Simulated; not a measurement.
# Mn2S4K4, r2SCAN: a self-consistent calculation at fixed positions

Program: an electronic-structure code (development build), plane waves with its own PAW datasets. The cell matches entry 1539891 of the Crystallography Open Database, at 1.026 times its volume per atom.

## Input

Lengths are in Å, energies in eV and positions fractional. Keys for the starting density, mixing and convergence are left out.

```yaml
crystal:
  lattice:
    - [0.0, 0.0, 6.232288]
    - [6.991782, 0.0, 0.0]
    - [3.495891, 6.372487, -3.116144]
  atoms:
    - { symbol: Mn, position: [0.25, 0.0, 0.0] }
    - { symbol: Mn, position: [0.75, 0.0, 0.0] }
    - { symbol: S, position: [0.8965, 0.2988, 0.793] }
    - { symbol: S, position: [0.1035, 0.7012, 0.207] }
    - { symbol: S, position: [0.6035, 0.0918, 0.207] }
    - { symbol: S, position: [0.3965, 0.9082, 0.793] }
    - { symbol: K, position: [0.1478, 0.1972, 0.2956] }
    - { symbol: K, position: [0.8522, 0.8028, 0.7044] }
    - { symbol: K, position: [0.3522, 0.4928, 0.7044] }
    - { symbol: K, position: [0.6478, 0.5072, 0.2956] }
kpoints:
  mp_grid: { grid: [3, 3, 3], shift: [0.0, 0.0, 0.5] }
magnetization:
  spin_polarized: false
scf:
  occupations: { method: fermi_dirac }
  lower_state_search: "off"
hamiltonian:
  pseudopotentials: { kind: paw }
  xc: r2scan
basis:
  ecutwfc: 500
```

## Result

- Free energy: -17607.3098 eV per cell, -1760.7310 eV per atom (its zero depends on the PAW datasets)
- Energy extrapolated to zero smearing: -17607.0848 eV per cell
- Valence electrons: 90
- k-points at the start of the run: 8
- Spin: not polarised

Electrons near each atom are the smooth valence density's integral over a sphere (radii in Å: Mn 1.40, S 1.32, K 1.40). The spheres may overlap, only waves up to 11 Å⁻¹ are summed, and the values aren't ionic charges.

| Atom | Electrons |
|---|---|
| Mn 1 | 14.25 |
| Mn 2 | 14.25 |
| S 3 | 5.30 |
| S 4 | 5.30 |
| S 5 | 5.30 |
| S 6 | 5.30 |
| K 7 | 7.83 |
| K 8 | 7.83 |
| K 9 | 7.83 |
| K 10 | 7.83 |

Long-wave Fourier components of the smooth valence density, as its integral over the cell times exp(-iG·r), in electrons:

| h k l | d, Å | Re | Im |
|---|---|---|---|
| 0 0 1 | 6.372 | 24.3 | 0.00 |
| 0 1 0 | 6.130 | 22.4 | 0.00 |
| 0 1 1 | 6.130 | 22.4 | 0.00 |
| 1 1 1 | 3.757 | -5.65 | 0.00 |
| 1 1 -1 | 3.757 | 5.65 | 0.00 |
| 1 -1 0 | 3.757 | 5.65 | 0.00 |
| 1 -1 -2 | 3.757 | -5.65 | 0.00 |
| 0 1 2 | 3.631 | 33.2 | 0.00 |
| 0 1 -1 | 3.631 | 33.2 | 0.00 |
| 0 2 1 | 3.496 | 3.58 | 0.00 |
| 0 0 2 | 3.186 | -6.50 | 0.00 |
| 2 0 -1 | 3.116 | 11.0 | 0.00 |
| 0 2 0 | 3.065 | 20.7 | 0.00 |
| 0 2 2 | 3.065 | 20.7 | 0.00 |

This state isn't known to be the ground state.
